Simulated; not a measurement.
# TlNi2S2, r2SCAN: a self-consistent calculation at fixed positions

Program: an electronic-structure code (development build), plane waves with its own PAW datasets. The cell is a known structure type with other elements put in, at an estimated volume. It was generated, and needn't be a real material.

## Input

Lengths are in Å, energies in eV and positions fractional. Keys for the starting density, mixing and convergence are left out.

```yaml
crystal:
  lattice:
    - [0.0, 3.77403757, 0.0]
    - [3.77403757, 0.0, 0.0]
    - [1.88701879, 1.88701879, -6.68412581]
  atoms:
    - { symbol: Tl, position: [0.0, 0.0, 0.0] }
    - { symbol: Ni, position: [0.75, 0.25, 0.5] }
    - { symbol: Ni, position: [0.25, 0.75, 0.5] }
    - { symbol: S, position: [0.36, 0.36, 0.28] }
    - { symbol: S, position: [0.64, 0.64, 0.72] }
kpoints:
  mp_grid: { grid: [5, 5, 3], shift: [0.0, 0.0, 0.0] }
magnetization:
  spin_polarized: false
scf:
  occupations: { method: fermi_dirac }
  lower_state_search: "off"
hamiltonian:
  pseudopotentials: { kind: paw }
  xc: r2scan
basis:
  ecutwfc: 500
```

## Result

- Free energy: -24962.1741 eV per cell, -4992.4348 eV per atom (its zero depends on the PAW datasets)
- Energy extrapolated to zero smearing: -24962.0620 eV per cell
- Valence electrons: 61
- k-points at the start of the run: 24
- Spin: not polarised

Electrons near each atom are the smooth valence density's integral over a sphere (radii in Å: Tl 1.40, Ni 1.38, S 1.32). The spheres may overlap, only waves up to 11 Å⁻¹ are summed, and the values aren't ionic charges.

| Atom | Electrons |
|---|---|
| Tl 1 | 11.18 |
| Ni 2 | 17.63 |
| Ni 3 | 17.63 |
| S 4 | 5.32 |
| S 5 | 5.32 |

Long-wave Fourier components of the smooth valence density, as its integral over the cell times exp(-iG·r), in electrons:

| h k l | d, Å | Re | Im |
|---|---|---|---|
| 0 0 1 | 6.684 | -24.5 | 0.00 |
| 0 1 1 | 3.632 | 3.88 | 0.00 |
| 1 0 1 | 3.632 | 3.88 | 0.00 |
| 0 1 0 | 3.632 | 3.87 | 0.00 |
| 1 0 0 | 3.632 | 3.87 | 0.00 |
| 0 0 2 | 3.342 | 30.5 | 0.00 |
| 0 1 2 | 2.880 | 10.8 | 0.00 |
| 0 1 -1 | 2.880 | 10.8 | 0.00 |
| 1 0 2 | 2.880 | 10.8 | 0.00 |
| 1 0 -1 | 2.880 | 10.8 | 0.00 |
| 1 1 1 | 2.669 | -15.4 | 0.00 |
| 1 -1 0 | 2.669 | -15.4 | 0.00 |
| 1 1 2 | 2.478 | 29.4 | 0.00 |
| 1 1 0 | 2.478 | 29.4 | 0.00 |

This state isn't known to be the ground state.
